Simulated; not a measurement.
# I2O4Sr2Bi2, LDA: a self-consistent calculation at fixed positions

Program: an electronic-structure code (development build), plane waves with its own PAW datasets. The cell is a slab in vacuum. It was generated, and needn't be a real material.

## Input

Lengths are in Å, energies in eV and positions fractional. Keys for the starting density, mixing and convergence are left out.

```yaml
crystal:
  lattice:
    - [5.763094, 0.0, 0.0]
    - [3.054965, 6.698785, 0.0]
    - [0.0, 0.0, 21.21319278]
  atoms:
    - { symbol: I, position: [0.75158, 0.495108, 0.40160557] }
    - { symbol: I, position: [0.278274, 0.463751, 0.53179618] }
    - { symbol: O, position: [0.220206, 0.017034, 0.46819973] }
    - { symbol: O, position: [0.739387, 0.994374, 0.59930596] }
    - { symbol: O, position: [0.780916, 0.99697, 0.46260244] }
    - { symbol: O, position: [0.303025, 0.997004, 0.5955467] }
    - { symbol: Sr, position: [0.386133, 0.185949, 0.41640942] }
    - { symbol: Sr, position: [0.594988, 0.828138, 0.53993714] }
    - { symbol: Bi, position: [0.064862, 0.860102, 0.40069404] }
    - { symbol: Bi, position: [0.895221, 0.117688, 0.5359195] }
kpoints:
  mp_grid: { grid: [4, 3, 1], shift: [0.5, 0.5, 0.0] }
magnetization:
  spin_polarized: false
scf:
  occupations: { method: fermi_dirac }
  lower_state_search: "off"
hamiltonian:
  pseudopotentials: { kind: paw }
  xc: lda
efield:
  axis: 3
  dipole_correction: true
basis:
  ecutwfc: 420
```

## Result

- Free energy: -47992.3610 eV per cell, -4799.2361 eV per atom (its zero depends on the PAW datasets)
- Energy extrapolated to zero smearing: -47992.2286 eV per cell
- Valence electrons: 108
- k-points at the start of the run: 6
- Spin: not polarised

Electrons near each atom are the smooth valence density's integral over a sphere (radii in Å: I 1.40, O 0.95, Sr 1.40, Bi 1.40). The spheres may overlap, only waves up to 11 Å⁻¹ are summed, and the values aren't ionic charges.

| Atom | Electrons |
|---|---|
| I 1 | 15.09 |
| I 2 | 15.09 |
| O 3 | 5.66 |
| O 4 | 5.56 |
| O 5 | 5.79 |
| O 6 | 5.45 |
| Sr 7 | 8.23 |
| Sr 8 | 8.51 |
| Bi 9 | 12.87 |
| Bi 10 | 13.02 |

Long-wave Fourier components of the smooth valence density, as its integral over the cell times exp(-iG·r), in electrons:

| h k l | d, Å | Re | Im |
|---|---|---|---|
| 0 0 1 | 21.213 | -95.8 | -9.72 |
| 0 0 2 | 10.607 | 64.6 | 13.5 |
| 0 0 3 | 7.071 | -26.7 | -8.93 |
| 0 1 0 | 6.699 | 17.8 | -3.11 |
| 0 1 1 | 6.388 | -13.7 | 10.7 |
| 0 1 -1 | 6.388 | -18.3 | -3.10 |
| 0 1 2 | 5.664 | 7.85 | -15.6 |
| 0 1 -2 | 5.664 | 14.8 | 4.63 |
| 1 1 0 | 5.343 | 7.71 | 4.18 |
| 0 0 4 | 5.303 | -4.42 | -1.74 |
| 1 0 0 | 5.244 | 5.95 | 2.35 |
| 1 1 1 | 5.181 | -12.2 | -8.88 |
| 1 1 -1 | 5.181 | -1.32 | -1.22 |
| 1 0 1 | 5.090 | -1.62 | -6.25 |

This state isn't known to be the ground state.
